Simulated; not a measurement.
# O3Se4TiGd4C, r2SCAN: a self-consistent calculation at fixed positions

Program: an electronic-structure code (development build), plane waves with its own PAW datasets. The cell is a crystal's, with a point defect. It was generated, and needn't be a real material.

## Input

Lengths are in Å, energies in eV and positions fractional. Keys for the starting density, mixing and convergence are left out.

```yaml
crystal:
  lattice:
    - [0.017958, 3.762136, -0.054391]
    - [7.860203, -1.843376, 0.063107]
    - [-3.440569, 1.988621, -8.760398]
  atoms:
    - { symbol: O, position: [0.328306, 0.052512, 0.400532] }
    - { symbol: O, position: [0.697942, 0.963336, 0.604371] }
    - { symbol: Se, position: [0.637547, 0.231232, 0.98481] }
    - { symbol: Se, position: [0.359346, 0.768934, 0.020206] }
    - { symbol: Se, position: [0.086252, 0.594784, 0.362452] }
    - { symbol: Se, position: [0.91557, 0.409571, 0.62944] }
    - { symbol: Ti, position: [0.031431, 0.991926, 0.993218] }
    - { symbol: Gd, position: [0.47719, 0.263292, 0.314945] }
    - { symbol: Gd, position: [0.524129, 0.721434, 0.678398] }
    - { symbol: C, position: [0.953903, 0.126722, 0.21676] }
    - { symbol: O, position: [0.04387, 0.871158, 0.761604] }
    - { symbol: Gd, position: [0.772634, 0.870849, 0.324173] }
    - { symbol: Gd, position: [0.215297, 0.110604, 0.66253] }
kpoints:
  mp_grid: { grid: [5, 3, 2], shift: [0.0, 0.5, 0.5] }
magnetization:
  spin_polarized: false
scf:
  occupations: { method: fermi_dirac }
  lower_state_search: standard
hamiltonian:
  pseudopotentials: { kind: paw }
  xc: r2scan
basis:
  ecutwfc: 500
```

## Result

- Free energy: -63745.8562 eV per cell, -4903.5274 eV per atom (its zero depends on the PAW datasets)
- Energy extrapolated to zero smearing: -63745.5145 eV per cell
- Valence electrons: 170
- k-points at the start of the run: 15
- Spin: not polarised

Electrons near each atom are the smooth valence density's integral over a sphere (radii in Å: O 0.95, Se 1.40, Ti 1.40, Gd 1.40, C 1.06). The spheres may overlap, only waves up to 11 Å⁻¹ are summed, and the values aren't ionic charges.

| Atom | Electrons |
|---|---|
| O 1 | 5.77 |
| O 2 | 5.79 |
| Se 3 | 15.00 |
| Se 4 | 15.05 |
| Se 5 | 15.05 |
| Se 6 | 15.05 |
| Ti 7 | 11.12 |
| Gd 8 | 16.14 |
| Gd 9 | 15.91 |
| C 10 | 3.80 |
| O 11 | 5.78 |
| Gd 12 | 15.82 |
| Gd 13 | 15.93 |

Long-wave Fourier components of the smooth valence density, as its integral over the cell times exp(-iG·r), in electrons:

| h k l | d, Å | Re | Im |
|---|---|---|---|
| 0 0 1 | 8.715 | -17.1 | 0.74 |
| 0 1 0 | 7.305 | 26.1 | 2.95 |
| 0 1 -1 | 7.032 | 16.0 | -1.18 |
| 0 1 1 | 4.790 | 9.15 | 2.00 |
| 0 1 -2 | 4.562 | 6.56 | -3.05 |
| 0 0 2 | 4.357 | -4.88 | -2.79 |
| 0 2 -1 | 3.929 | -20.1 | -1.63 |
| 0 2 0 | 3.652 | -19.3 | -0.26 |
| 1 -1 1 | 3.637 | -13.5 | 1.16 |
| 1 0 0 | 3.629 | -2.42 | -1.80 |
| 1 0 1 | 3.535 | -6.87 | 2.29 |
| 0 2 -2 | 3.516 | -0.57 | 0.83 |
| 1 -1 0 | 3.467 | -8.55 | -4.88 |
| 1 -1 2 | 3.256 | -6.47 | -0.90 |

This state isn't known to be the ground state.
